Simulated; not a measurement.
# Ge2Au2Y2, PBE: a self-consistent calculation at fixed positions

Program: an electronic-structure code (development build), plane waves with its own PAW datasets. The cell is a slab in vacuum. It was generated, and needn't be a real material.

## Input

Lengths are in Å, energies in eV and positions fractional. Keys for the starting density, mixing and convergence are left out.

```yaml
crystal:
  lattice:
    - [7.14044, 0.0, 0.0]
    - [0.000272, 4.306684, 0.0]
    - [0.0, 0.0, 19.57687566]
  atoms:
    - { symbol: Ge, position: [0.817005, 0.753478, 0.56459257] }
    - { symbol: Ge, position: [0.322296, 0.764784, 0.44433762] }
    - { symbol: Au, position: [0.24839, 0.741398, 0.56581427] }
    - { symbol: Au, position: [0.741273, 0.737563, 0.43418573] }
    - { symbol: "Y", position: [0.028789, 0.26039, 0.50638154] }
    - { symbol: "Y", position: [0.541328, 0.240078, 0.49969551] }
kpoints:
  mp_grid: { grid: [3, 4, 1], shift: [0.5, 0.5, 0.0] }
magnetization:
  spin_polarized: false
scf:
  occupations: { method: fermi_dirac, width: 0.0408 }
  lower_state_search: "off"
hamiltonian:
  pseudopotentials: { kind: paw }
  xc: pbe
efield:
  axis: 3
  dipole_correction: true
basis:
  ecutwfc: 420
```

## Result

- Free energy: -42585.8122 eV per cell, -7097.6354 eV per atom (its zero depends on the PAW datasets)
- Energy extrapolated to zero smearing: -42585.8009 eV per cell
- Valence electrons: 88
- k-points at the start of the run: 6
- Spin: not polarised

Electrons near each atom are the smooth valence density's integral over a sphere (radii in Å: Ge 1.40, Au 1.40, Y 1.40). The spheres may overlap, only waves up to 11 Å⁻¹ are summed, and the values aren't ionic charges.

| Atom | Electrons |
|---|---|
| Ge 1 | 12.86 |
| Ge 2 | 12.95 |
| Au 3 | 17.89 |
| Au 4 | 17.85 |
| Y 5 | 8.85 |
| Y 6 | 8.88 |

Long-wave Fourier components of the smooth valence density, as its integral over the cell times exp(-iG·r), in electrons:

| h k l | d, Å | Re | Im |
|---|---|---|---|
| 0 0 1 | 19.577 | -81.6 | 1.13 |
| 0 0 2 | 9.788 | 64.0 | -1.86 |
| 1 0 0 | 7.140 | -1.01 | 0.88 |
| 1 0 1 | 6.708 | 6.21 | 4.24 |
| 1 0 -1 | 6.708 | -4.16 | -5.47 |
| 0 0 3 | 6.526 | -39.8 | 1.95 |
| 1 0 2 | 5.769 | -9.92 | -8.85 |
| 1 0 -2 | 5.769 | 7.80 | 8.70 |
| 0 0 4 | 4.894 | 14.7 | -1.38 |
| 1 0 3 | 4.817 | 11.1 | 12.1 |
| 1 0 -3 | 4.817 | -8.98 | -10.2 |
| 0 1 0 | 4.307 | -0.69 | 38.0 |
| 0 1 1 | 4.206 | 0.27 | -33.8 |
| 0 1 -1 | 4.206 | 0.93 | -33.6 |

This state isn't known to be the ground state.
